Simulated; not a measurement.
# F6Gd2, PBE +U: a self-consistent calculation at fixed positions

Program: an electronic-structure code (development build), plane waves with its own PAW datasets. The cell is a known structure type with other elements put in, at an estimated volume. It was generated, and needn't be a real material.

## Input

Lengths are in Å, energies in eV and positions fractional. Keys for the starting density, mixing and convergence are left out.

```yaml
crystal:
  lattice:
    - [0.0, 3.69117553, 0.0]
    - [3.69117553, 0.0, 0.0]
    - [3.69117653, 3.69117653, -6.44021449]
  atoms:
    - { symbol: F, position: [0.25, 0.75, 0.25] }
    - { symbol: F, position: [0.25, 0.75, 0.75] }
    - { symbol: F, position: [0.75, 0.25, 0.25] }
    - { symbol: F, position: [0.75, 0.25, 0.75] }
    - { symbol: Gd, position: [0.0, 0.0, 0.0] }
    - { symbol: Gd, position: [0.0, 0.0, 0.5] }
    - { symbol: F, position: [0.5, 0.5, 0.0] }
    - { symbol: F, position: [0.5, 0.5, 0.5] }
kpoints:
  mp_grid: { grid: [6, 6, 3], shift: [0.0, 0.0, 0.0] }
magnetization:
  spin_polarized: true
scf:
  occupations: { method: cold, width: 0.2124 }
hamiltonian:
  pseudopotentials: { kind: paw }
  xc: pbe
  hubbard:
    projectors: all-electron-ortho-atomic
    sites: [{ species: Gd, l: f, u_eff: 5.7 }]
basis:
  ecutwfc: 420
```

## Result

- Free energy: -23527.8404 eV per cell, -2940.9800 eV per atom (its zero depends on the PAW datasets)
- Energy extrapolated to zero smearing: -23527.8404 eV per cell
- Valence electrons: 78
- k-points at the start of the run: 56 (the crystal's symmetry wasn't imposed)
- Spin: collinear
- Total spin moment of the cell: about 14.0 μB

Electrons near each atom are the smooth valence density's integral over a sphere (radii in Å: F 0.96, Gd 1.40). The spheres may overlap, only waves up to 11 Å⁻¹ are summed, and the values aren't ionic charges. The spin moments are the program's own, from other spheres that don't overlap.

| Atom | Electrons | Spin moment, μB |
|---|---|---|
| F 1 | 6.76 | -0.01 |
| F 2 | 6.76 | -0.01 |
| F 3 | 6.76 | -0.01 |
| F 4 | 6.76 | -0.01 |
| Gd 5 | 15.48 | 6.91 |
| Gd 6 | 15.48 | 6.91 |
| F 7 | 6.74 | -0.01 |
| F 8 | 6.74 | -0.01 |

Long-wave Fourier components of the smooth valence density, as the integral over the cell of the density times exp(-iG·r), in electrons:

| h k l | d, Å | Re | Im |
|---|---|---|---|
| 0 0 2 | 3.220 | 10.5 | 0.00 |
| 1 0 2 | 3.203 | 10.4 | 0.00 |
| 0 1 2 | 3.203 | 10.4 | 0.00 |
| 0 1 0 | 3.203 | 10.4 | 0.00 |
| 1 0 0 | 3.203 | 10.4 | 0.00 |
| 1 -1 0 | 2.610 | 8.18 | 0.00 |
| 1 1 2 | 2.610 | 8.18 | 0.00 |
| 1 1 4 | 2.028 | 37.8 | 0.00 |
| 1 -1 2 | 2.028 | 37.8 | 0.00 |
| 1 -1 -2 | 2.028 | 37.8 | 0.00 |
| 1 1 0 | 2.028 | 37.8 | 0.00 |
| 1 0 4 | 1.856 | 4.24 | 0.00 |
| 0 1 4 | 1.856 | 4.24 | 0.00 |
| 0 1 -2 | 1.856 | 4.24 | 0.00 |

This state isn't known to be the ground state.
